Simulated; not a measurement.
# Hg2Cs4Se4, PBE: a self-consistent calculation at fixed positions

Program: an electronic-structure code (development build), plane waves with its own PAW datasets. The cell is strained, with displaced atoms. It was generated, and needn't be a real material.

## Input

Lengths are in Å, energies in eV and positions fractional. Keys for the starting density, mixing and convergence are left out.

```yaml
crystal:
  lattice:
    - [8.188972, 0.024476, 0.062297]
    - [0.030891, 10.181759, -0.250221]
    - [0.035858, -0.114116, 4.671309]
  atoms:
    - { symbol: Hg, position: [0.494147, 0.490695, 0.007772] }
    - { symbol: Hg, position: [0.000418, 0.998451, 0.004807] }
    - { symbol: Cs, position: [0.398544, 0.828445, 0.496032] }
    - { symbol: Cs, position: [0.602293, 0.164084, 0.474386] }
    - { symbol: Cs, position: [0.889975, 0.664361, 0.511823] }
    - { symbol: Cs, position: [0.095581, 0.329111, 0.476881] }
    - { symbol: Se, position: [0.228409, 0.598036, 0.975977] }
    - { symbol: Se, position: [0.762519, 0.410413, 0.014374] }
    - { symbol: Se, position: [0.741297, 0.911428, 0.000687] }
    - { symbol: Se, position: [0.266449, 0.095674, 0.984436] }
kpoints:
  mp_grid: { grid: [3, 2, 4], shift: [0.5, 0.0, 0.0] }
magnetization:
  spin_polarized: false
scf:
  occupations: { method: gaussian, width: 0.0339 }
  lower_state_search: "off"
hamiltonian:
  pseudopotentials: { kind: paw }
  xc: pbe
basis:
  ecutwfc: 420
```

## Result

- Free energy: -72194.7334 eV per cell, -7219.4733 eV per atom (its zero depends on the PAW datasets)
- Energy extrapolated to zero smearing: -72194.7334 eV per cell
- Valence electrons: 140
- k-points at the start of the run: 14
- Spin: not polarised

Electrons near each atom are the smooth valence density's integral over a sphere (radii in Å: Hg 1.40, Cs 1.40, Se 1.40). The spheres may overlap, only waves up to 11 Å⁻¹ are summed, and the values aren't ionic charges.

| Atom | Electrons |
|---|---|
| Hg 1 | 18.73 |
| Hg 2 | 18.77 |
| Cs 3 | 6.70 |
| Cs 4 | 6.71 |
| Cs 5 | 6.71 |
| Cs 6 | 6.71 |
| Se 7 | 15.04 |
| Se 8 | 15.12 |
| Se 9 | 15.16 |
| Se 10 | 15.08 |

Long-wave Fourier components of the smooth valence density, as its integral over the cell times exp(-iG·r), in electrons:

| h k l | d, Å | Re | Im |
|---|---|---|---|
| 0 1 0 | 10.172 | 0.20 | -0.80 |
| 1 0 0 | 8.188 | 0.81 | -0.02 |
| 1 1 0 | 6.399 | 20.3 | 1.90 |
| 1 -1 0 | 6.358 | 20.0 | -1.31 |
| 0 2 0 | 5.086 | 43.1 | 0.64 |
| 0 0 1 | 4.667 | 64.6 | -0.60 |
| 1 2 0 | 4.333 | -37.6 | 0.66 |
| 0 1 -1 | 4.323 | 2.94 | -1.17 |
| 1 -2 0 | 4.308 | 38.3 | 3.45 |
| 0 1 1 | 4.165 | -2.20 | -0.41 |
| 2 0 0 | 4.094 | -15.4 | 1.08 |
| 1 0 1 | 4.082 | 4.90 | 0.06 |
| 1 0 -1 | 4.028 | -3.35 | -1.40 |
| 1 -1 1 | 3.841 | 32.1 | -2.11 |

This state isn't known to be the ground state.
